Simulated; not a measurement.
# Rh3In3La3, r2SCAN: a self-consistent calculation at fixed positions

Program: an electronic-structure code (development build), plane waves with its own PAW datasets. The cell is a known structure type with other elements put in, at an estimated volume. It was generated, and needn't be a real material.

## Input

Lengths are in Å, energies in eV and positions fractional. Keys for the starting density, mixing and convergence are left out.

```yaml
crystal:
  lattice:
    - [3.875845, 6.713158, 0.0]
    - [-3.875845, 6.713158, 0.0]
    - [0.0, 0.0, 3.947275]
  atoms:
    - { symbol: Rh, position: [0.0, 0.0, 0.5] }
    - { symbol: In, position: [0.74116, 0.25884, 0.0] }
    - { symbol: In, position: [0.25884, 0.0, 0.0] }
    - { symbol: In, position: [0.0, 0.74116, 0.0] }
    - { symbol: La, position: [0.40473, 0.59527, 0.5] }
    - { symbol: La, position: [0.59527, 0.0, 0.5] }
    - { symbol: La, position: [0.0, 0.40473, 0.5] }
    - { symbol: Rh, position: [0.3333, 0.3334, 0.0] }
    - { symbol: Rh, position: [0.6667, 0.6666, 0.0] }
kpoints:
  mp_grid: { grid: [3, 3, 5], shift: [0.0, 0.0, 0.0] }
magnetization:
  spin_polarized: false
scf:
  occupations: { method: fermi_dirac }
  lower_state_search: "off"
hamiltonian:
  pseudopotentials: { kind: paw }
  xc: r2scan
basis:
  ecutwfc: 500
```

## Result

- Free energy: -54882.4573 eV per cell, -6098.0508 eV per atom (its zero depends on the PAW datasets)
- Energy extrapolated to zero smearing: -54882.3282 eV per cell
- Valence electrons: 123
- k-points at the start of the run: 12
- Spin: not polarised

Electrons near each atom are the smooth valence density's integral over a sphere (radii in Å: Rh 1.40, In 1.40, La 1.40). The spheres may overlap, only waves up to 11 Å⁻¹ are summed, and the values aren't ionic charges.

| Atom | Electrons |
|---|---|
| Rh 1 | 16.29 |
| In 2 | 11.59 |
| In 3 | 11.60 |
| In 4 | 11.59 |
| La 5 | 8.27 |
| La 6 | 8.27 |
| La 7 | 8.27 |
| Rh 8 | 16.31 |
| Rh 9 | 16.31 |

Long-wave Fourier components of the smooth valence density, as its integral over the cell times exp(-iG·r), in electrons:

| h k l | d, Å | Re | Im |
|---|---|---|---|
| 0 1 0 | 6.713 | 4.49 | 0.00 |
| 1 0 0 | 6.713 | 4.51 | 0.00 |
| 1 1 0 | 6.713 | 4.51 | 0.00 |
| 0 0 1 | 3.947 | 23.3 | 0.00 |
| 1 -1 0 | 3.876 | 21.0 | -7.54 |
| 1 2 0 | 3.876 | 21.0 | -7.54 |
| 2 1 0 | 3.876 | 21.0 | 7.54 |
| 0 1 1 | 3.403 | -13.2 | 0.00 |
| 0 1 -1 | 3.403 | -13.2 | 0.00 |
| 1 0 1 | 3.403 | -13.2 | 0.00 |
| 1 0 -1 | 3.403 | -13.2 | 0.00 |
| 1 1 1 | 3.403 | -13.2 | 0.00 |
| 1 1 -1 | 3.403 | -13.2 | 0.00 |
| 0 2 0 | 3.357 | 0.06 | 0.00 |

This state isn't known to be the ground state.
